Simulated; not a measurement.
# Be8Si2, r2SCAN: a self-consistent calculation at fixed positions

Program: an electronic-structure code (development build), plane waves with its own PAW datasets. The cell is a known structure type with other elements put in, then strained and with its atoms displaced. It was generated, and needn't be a real material.

## Input

Lengths are in Å, energies in eV and positions fractional. Keys for the starting density, mixing and convergence are left out.

```yaml
crystal:
  lattice:
    - [3.465179, -0.010158, 0.021639]
    - [-0.010158, 3.624234, -0.042784]
    - [0.045282, -0.089529, 7.965164]
  atoms:
    - { symbol: Be, position: [0.001223, 0.001755, 0.006878] }
    - { symbol: Be, position: [0.498572, 0.504211, 0.002304] }
    - { symbol: Be, position: [0.018715, 0.502739, 0.475931] }
    - { symbol: Be, position: [0.511793, 0.996166, 0.521258] }
    - { symbol: Si, position: [0.997584, 0.500352, 0.173198] }
    - { symbol: Si, position: [0.495836, 0.997909, 0.828057] }
    - { symbol: Be, position: [0.995811, 0.008734, 0.307195] }
    - { symbol: Be, position: [0.498839, 0.49272, 0.2975] }
    - { symbol: Be, position: [0.482624, 0.479755, 0.700292] }
    - { symbol: Be, position: [0.009066, 0.007882, 0.693577] }
kpoints:
  mp_grid: { grid: [5, 5, 3], shift: [0.0, 0.5, 0.0] }
magnetization:
  spin_polarized: false
scf:
  occupations: { method: gaussian, width: 0.1143 }
  lower_state_search: "off"
hamiltonian:
  pseudopotentials: { kind: paw }
  xc: r2scan
basis:
  ecutwfc: 500
```

## Result

- Free energy: -2019.8142 eV per cell, -201.9814 eV per atom (its zero depends on the PAW datasets)
- Energy extrapolated to zero smearing: -2019.8036 eV per cell
- Valence electrons: 24
- k-points at the start of the run: 38
- Spin: not polarised

Electrons near each atom are the smooth valence density's integral over a sphere (radii in Å: Be 1.31, Si 1.40). The spheres may overlap, only waves up to 11 Å⁻¹ are summed, and the values aren't ionic charges.

| Atom | Electrons |
|---|---|
| Be 1 | 2.26 |
| Be 2 | 2.29 |
| Be 3 | 2.00 |
| Be 4 | 1.99 |
| Si 5 | 4.27 |
| Si 6 | 4.19 |
| Be 7 | 2.32 |
| Be 8 | 2.52 |
| Be 9 | 2.33 |
| Be 10 | 2.45 |

Long-wave Fourier components of the smooth valence density, as its integral over the cell times exp(-iG·r), in electrons:

| h k l | d, Å | Re | Im |
|---|---|---|---|
| 0 0 1 | 7.963 | 0.97 | -0.15 |
| 0 0 2 | 3.982 | -1.59 | -0.09 |
| 0 1 0 | 3.623 | -0.01 | -0.20 |
| 1 0 0 | 3.465 | -0.01 | -0.21 |
| 0 1 -1 | 3.327 | -0.13 | -2.76 |
| 0 1 1 | 3.270 | -0.03 | 2.79 |
| 1 0 1 | 3.191 | 0.10 | -2.44 |
| 1 0 -1 | 3.163 | -0.24 | 2.48 |
| 0 1 -2 | 2.711 | 0.11 | -0.95 |
| 0 0 3 | 2.654 | -0.01 | -0.08 |
| 0 1 2 | 2.650 | 0.04 | 1.11 |
| 1 0 2 | 2.629 | 0.04 | -0.96 |
| 1 0 -2 | 2.599 | 0.05 | 0.95 |
| 1 -1 0 | 2.511 | 0.23 | 0.06 |

This state isn't known to be the ground state.
